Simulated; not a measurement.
# Cs2NaVCl6, a composed functional: a self-consistent calculation at fixed positions

Program: an electronic-structure code (development build), plane waves with its own PAW datasets. The cell is a slab in vacuum. It was generated, and needn't be a real material.

## Input

Lengths are in Å, energies in eV and positions fractional. Keys for the starting density, mixing and convergence are left out.

```yaml
crystal:
  lattice:
    - [7.601442, 0.0, 0.0]
    - [3.7343, 6.223661, 0.0]
    - [0.0, 0.0, 21.57343345]
  atoms:
    - { symbol: Cs, position: [0.376229, 0.3748, 0.45881047] }
    - { symbol: Cs, position: [0.063277, 0.044066, 0.59176785] }
    - { symbol: Na, position: [0.721702, 0.699489, 0.5320443] }
    - { symbol: V, position: [0.039414, 0.052145, 0.39400312] }
    - { symbol: Cl, position: [0.103574, 0.522474, 0.60334059] }
    - { symbol: Cl, position: [0.889334, 0.91099, 0.45156824] }
    - { symbol: Cl, position: [0.354481, 0.89198, 0.45282516] }
    - { symbol: Cl, position: [0.545838, 0.543262, 0.60599688] }
    - { symbol: Cl, position: [0.547697, 0.046178, 0.60418453] }
    - { symbol: Cl, position: [0.916462, 0.344761, 0.45201288] }
kpoints:
  mp_grid: { grid: [3, 3, 1], shift: [0.5, 0.0, 0.0] }
magnetization:
  spin_polarized: false
scf:
  occupations: { method: fermi_dirac }
  lower_state_search: "off"
hamiltonian:
  pseudopotentials: { kind: paw }
  xc: { exchange: r2scan, correlation: pbe }
efield:
  axis: 3
  dipole_correction: true
basis:
  ecutwfc: 500
```

## Result

- Free energy: -22289.8272 eV per cell, -2228.9827 eV per atom (its zero depends on the PAW datasets)
- Energy extrapolated to zero smearing: -22289.6214 eV per cell
- Valence electrons: 82
- k-points at the start of the run: 5
- Spin: not polarised

Electrons near each atom are the smooth valence density's integral over a sphere (radii in Å: Cs 1.40, Na 1.40, V 1.40, Cl 1.28). The spheres may overlap, only waves up to 11 Å⁻¹ are summed, and the values aren't ionic charges.

| Atom | Electrons |
|---|---|
| Cs 1 | 6.68 |
| Cs 2 | 6.69 |
| Na 3 | 8.24 |
| V 4 | 12.04 |
| Cl 5 | 6.12 |
| Cl 6 | 6.28 |
| Cl 7 | 6.24 |
| Cl 8 | 6.13 |
| Cl 9 | 6.11 |
| Cl 10 | 6.31 |

Long-wave Fourier components of the smooth valence density, as the integral over the cell of the density times exp(-iG·r), in electrons:

| h k l | d, Å | Re | Im |
|---|---|---|---|
| 0 0 1 | 21.573 | -71.0 | 3.24 |
| 0 0 2 | 10.787 | 43.0 | -3.13 |
| 0 0 3 | 7.191 | -10.3 | -1.24 |
| 1 0 0 | 6.518 | 10.2 | -0.16 |
| 1 1 0 | 6.457 | 4.95 | -9.33 |
| 1 0 1 | 6.240 | -10.6 | -9.39 |
| 1 0 -1 | 6.240 | -5.91 | 7.80 |
| 0 1 0 | 6.224 | 10.1 | 0.44 |
| 1 1 1 | 6.186 | -6.61 | 0.74 |
| 1 1 -1 | 6.186 | 0.67 | 15.5 |
| 0 1 1 | 5.980 | -11.8 | -9.34 |
| 0 1 -1 | 5.980 | -4.26 | 6.85 |
| 1 0 2 | 5.579 | 7.45 | 16.4 |
| 1 0 -2 | 5.579 | -1.08 | -10.1 |

This state isn't known to be the ground state.
